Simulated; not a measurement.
# Li2Ta2Ge2O10, a composed functional: a self-consistent calculation at fixed positions

Program: an electronic-structure code (development build), plane waves with its own PAW datasets. The cell is strained, with displaced atoms. It was generated, and needn't be a real material.

## Input

Lengths are in Å, energies in eV and positions fractional. Keys for the starting density, mixing and convergence are left out.

```yaml
crystal:
  lattice:
    - [3.818449, 4.092364, 0.00228]
    - [3.818053, -4.091995, 0.007704]
    - [3.714133, 0.004534, -6.557236]
  atoms:
    - { symbol: Li, position: [0.312955, 0.679361, 0.262555] }
    - { symbol: Li, position: [0.686786, 0.29634, 0.750782] }
    - { symbol: Ta, position: [0.00055, 0.007797, 0.001004] }
    - { symbol: Ta, position: [0.998995, 0.994663, 0.508549] }
    - { symbol: Ge, position: [0.334611, 0.646859, 0.756874] }
    - { symbol: Ge, position: [0.641487, 0.356715, 0.253674] }
    - { symbol: O, position: [0.082527, 0.930824, 0.236585] }
    - { symbol: O, position: [0.945249, 0.077463, 0.754766] }
    - { symbol: O, position: [0.687069, 0.695042, 0.134868] }
    - { symbol: O, position: [0.309231, 0.30833, 0.329945] }
    - { symbol: O, position: [0.269308, 0.294211, 0.864143] }
    - { symbol: O, position: [0.712795, 0.709536, 0.643478] }
    - { symbol: O, position: [0.266212, 0.771548, 0.933644] }
    - { symbol: O, position: [0.219527, 0.756436, 0.574702] }
    - { symbol: O, position: [0.755163, 0.230363, 0.044212] }
    - { symbol: O, position: [0.762455, 0.219671, 0.44657] }
kpoints:
  mp_grid: { grid: [4, 4, 3], shift: [0.0, 0.0, 0.5] }
magnetization:
  spin_polarized: false
scf:
  occupations: { method: gaussian, width: 0.032 }
  lower_state_search: "off"
hamiltonian:
  pseudopotentials: { kind: paw }
  xc: { exchange: { slater: 0.29, pbe: 0.71 }, correlation: pbe }
basis:
  ecutwfc: 420
```

## Result

- Free energy: -34226.4450 eV per cell, -2139.1528 eV per atom (its zero depends on the PAW datasets)
- Energy extrapolated to zero smearing: -34226.4450 eV per cell
- Valence electrons: 120
- k-points at the start of the run: 26
- Spin: not polarised

Electrons near each atom are the smooth valence density's integral over a sphere (radii in Å: Li 1.40, Ta 1.40, Ge 1.40, O 0.95). The spheres may overlap, only waves up to 11 Å⁻¹ are summed, and the values aren't ionic charges.

| Atom | Electrons |
|---|---|
| Li 1 | 3.31 |
| Li 2 | 2.95 |
| Ta 3 | 12.17 |
| Ta 4 | 11.84 |
| Ge 5 | 15.03 |
| Ge 6 | 14.69 |
| O 7 | 5.78 |
| O 8 | 5.82 |
| O 9 | 5.76 |
| O 10 | 5.79 |
| O 11 | 5.83 |
| O 12 | 5.74 |
| O 13 | 5.82 |
| O 14 | 5.88 |
| O 15 | 5.73 |
| O 16 | 5.77 |

Long-wave Fourier components of the smooth valence density, as its integral over the cell times exp(-iG·r), in electrons:

| h k l | d, Å | Re | Im |
|---|---|---|---|
| 0 0 1 | 6.562 | 2.32 | 1.40 |
| 0 1 0 | 5.162 | 9.16 | -0.17 |
| 1 0 0 | 5.159 | 9.24 | -1.90 |
| 1 0 1 | 5.116 | 16.2 | 2.35 |
| 0 1 1 | 5.112 | -17.8 | 0.53 |
| 1 -1 0 | 4.092 | 14.3 | 1.20 |
| 1 1 1 | 3.818 | 0.24 | -3.28 |
| 1 -1 1 | 3.474 | -22.3 | -0.91 |
| 1 -1 -1 | 3.470 | 24.2 | 4.78 |
| 0 1 -1 | 3.466 | 16.0 | -2.40 |
| 1 0 -1 | 3.463 | -16.4 | -5.39 |
| 1 0 2 | 3.424 | 37.9 | 2.64 |
| 0 1 2 | 3.421 | 41.1 | -1.89 |
| 1 1 0 | 3.325 | 50.4 | 0.55 |

This state isn't known to be the ground state.
